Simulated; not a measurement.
# Ba3ZrS7, r2SCAN: a self-consistent calculation at fixed positions

Program: an electronic-structure code (development build), plane waves with its own PAW datasets. The cell is a crystal's, with a point defect. It was generated, and needn't be a real material.

## Input

Lengths are in Å, energies in eV and positions fractional. Keys for the starting density, mixing and convergence are left out.

```yaml
crystal:
  lattice:
    - [0.024287, 5.10355, -0.047342]
    - [5.02151, 0.024287, -0.029212]
    - [2.59742, 2.684691, -12.965393]
  atoms:
    - { symbol: Ba, position: [0.98422, 0.005764, 0.993269] }
    - { symbol: Ba, position: [0.115554, 0.131549, 0.628251] }
    - { symbol: Ba, position: [0.840993, 0.825642, 0.364407] }
    - { symbol: Zr, position: [0.41639, 0.387509, 0.208944] }
    - { symbol: S, position: [0.937339, 0.387828, 0.188434] }
    - { symbol: S, position: [0.381884, 0.860977, 0.207111] }
    - { symbol: S, position: [0.137066, 0.611798, 0.832103] }
    - { symbol: S, position: [0.594517, 0.090465, 0.816138] }
    - { symbol: S, position: [0.271403, 0.315652, 0.382823] }
    - { symbol: S, position: [0.666442, 0.686264, 0.597222] }
    - { symbol: S, position: [0.513694, 0.519944, 0.002764] }
kpoints:
  mp_grid: { grid: [4, 4, 2], shift: [0.0, 0.0, 0.5] }
magnetization:
  spin_polarized: false
scf:
  occupations: { method: cold, width: 0.0301 }
  lower_state_search: "off"
hamiltonian:
  pseudopotentials: { kind: paw }
  xc: r2scan
basis:
  ecutwfc: 500
```

## Result

- Free energy: -28444.0006 eV per cell, -2585.8182 eV per atom (its zero depends on the PAW datasets)
- Energy extrapolated to zero smearing: -28444.0005 eV per cell
- Valence electrons: 84
- k-points at the start of the run: 16
- Spin: not polarised

Electrons near each atom are the smooth valence density's integral over a sphere (radii in Å: Ba 1.40, Zr 1.40, S 1.32). The spheres may overlap, only waves up to 11 Å⁻¹ are summed, and the values aren't ionic charges.

| Atom | Electrons |
|---|---|
| Ba 1 | 7.28 |
| Ba 2 | 7.28 |
| Ba 3 | 7.33 |
| Zr 4 | 10.17 |
| S 5 | 5.41 |
| S 6 | 5.48 |
| S 7 | 4.92 |
| S 8 | 4.92 |
| S 9 | 5.48 |
| S 10 | 5.14 |
| S 11 | 5.10 |

Long-wave Fourier components of the smooth valence density, as its integral over the cell times exp(-iG·r), in electrons:

| h k l | d, Å | Re | Im |
|---|---|---|---|
| 0 0 1 | 12.925 | 5.30 | -12.1 |
| 0 0 2 | 6.462 | -9.19 | -2.33 |
| 1 0 1 | 5.024 | -6.06 | 4.62 |
| 1 0 0 | 4.989 | -0.55 | -4.97 |
| 0 1 1 | 4.940 | -5.44 | 7.02 |
| 0 1 0 | 4.918 | -1.54 | -3.21 |
| 1 0 2 | 4.427 | 4.82 | 9.32 |
| 0 1 2 | 4.360 | -0.16 | 7.70 |
| 1 0 -1 | 4.355 | 0.81 | -6.95 |
| 0 1 -1 | 4.317 | 0.42 | -9.65 |
| 0 0 3 | 4.308 | 1.75 | 10.8 |
| 1 0 3 | 3.666 | 11.2 | 0.45 |
| 0 1 3 | 3.623 | 8.96 | 0.15 |
| 1 0 -2 | 3.599 | 7.43 | 2.58 |

This state isn't known to be the ground state.
